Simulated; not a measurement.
# Ag4I2Br2, r2SCAN: a self-consistent calculation at fixed positions

Program: an electronic-structure code (development build), plane waves with its own PAW datasets. The cell is a known structure type with other elements put in, at an estimated volume. It was generated, and needn't be a real material.

## Input

Lengths are in Å, energies in eV and positions fractional. Keys for the starting density, mixing and convergence are left out.

```yaml
crystal:
  lattice:
    - [7.194796, 0.0, 0.0]
    - [0.0, 4.412316, 0.0]
    - [4.0e-05, 0.0, 7.43922]
  atoms:
    - { symbol: Ag, position: [0.53302, 0.0, 0.74363] }
    - { symbol: Ag, position: [0.99824, 0.5, 0.75634] }
    - { symbol: Ag, position: [0.53302, 0.0, 0.25638] }
    - { symbol: Ag, position: [0.99824, 0.5, 0.24366] }
    - { symbol: I, position: [0.17386, 0.0, 0.5] }
    - { symbol: I, position: [0.357, 0.5, 0.0] }
    - { symbol: Br, position: [0.68091, 0.5, 0.5] }
    - { symbol: Br, position: [0.85072, 0.0, 0.0] }
kpoints:
  mp_grid: { grid: [3, 4, 3], shift: [0.0, 0.0, 0.5] }
magnetization:
  spin_polarized: false
scf:
  occupations: { method: fermi_dirac }
  lower_state_search: "off"
hamiltonian:
  pseudopotentials: { kind: paw }
  xc: r2scan
basis:
  ecutwfc: 500
```

## Result

- Free energy: -51059.9939 eV per cell, -6382.4992 eV per atom (its zero depends on the PAW datasets)
- Energy extrapolated to zero smearing: -51059.9938 eV per cell
- Valence electrons: 124
- k-points at the start of the run: 15
- Spin: not polarised

Electrons near each atom are the smooth valence density's integral over a sphere (radii in Å: Ag 1.40, I 1.40, Br 1.40). The spheres may overlap, only waves up to 11 Å⁻¹ are summed, and the values aren't ionic charges.

| Atom | Electrons |
|---|---|
| Ag 1 | 17.78 |
| Ag 2 | 17.79 |
| Ag 3 | 17.78 |
| Ag 4 | 17.79 |
| I 5 | 15.07 |
| I 6 | 15.07 |
| Br 7 | 6.04 |
| Br 8 | 6.04 |

Long-wave Fourier components of the smooth valence density, as its integral over the cell times exp(-iG·r), in electrons:

| h k l | d, Å | Re | Im |
|---|---|---|---|
| 1 0 0 | 7.195 | -0.71 | -7.71 |
| 1 0 1 | 5.172 | -7.29 | 0.69 |
| 1 0 -1 | 5.172 | -7.29 | 0.69 |
| 0 1 1 | 3.795 | -18.3 | 0.00 |
| 0 1 -1 | 3.795 | -18.3 | 0.00 |
| 1 1 0 | 3.761 | -40.2 | 3.97 |
| 1 -1 0 | 3.761 | -40.2 | 3.97 |
| 0 0 2 | 3.720 | -25.6 | 0.00 |
| 2 0 0 | 3.597 | 41.3 | -8.23 |
| 1 1 1 | 3.357 | 2.37 | 24.1 |
| 1 -1 1 | 3.357 | 2.37 | 24.1 |
| 1 1 -1 | 3.357 | 2.37 | 24.1 |
| 1 -1 -1 | 3.357 | 2.37 | 24.1 |
| 1 0 2 | 3.304 | -1.77 | -18.3 |

This state isn't known to be the ground state.
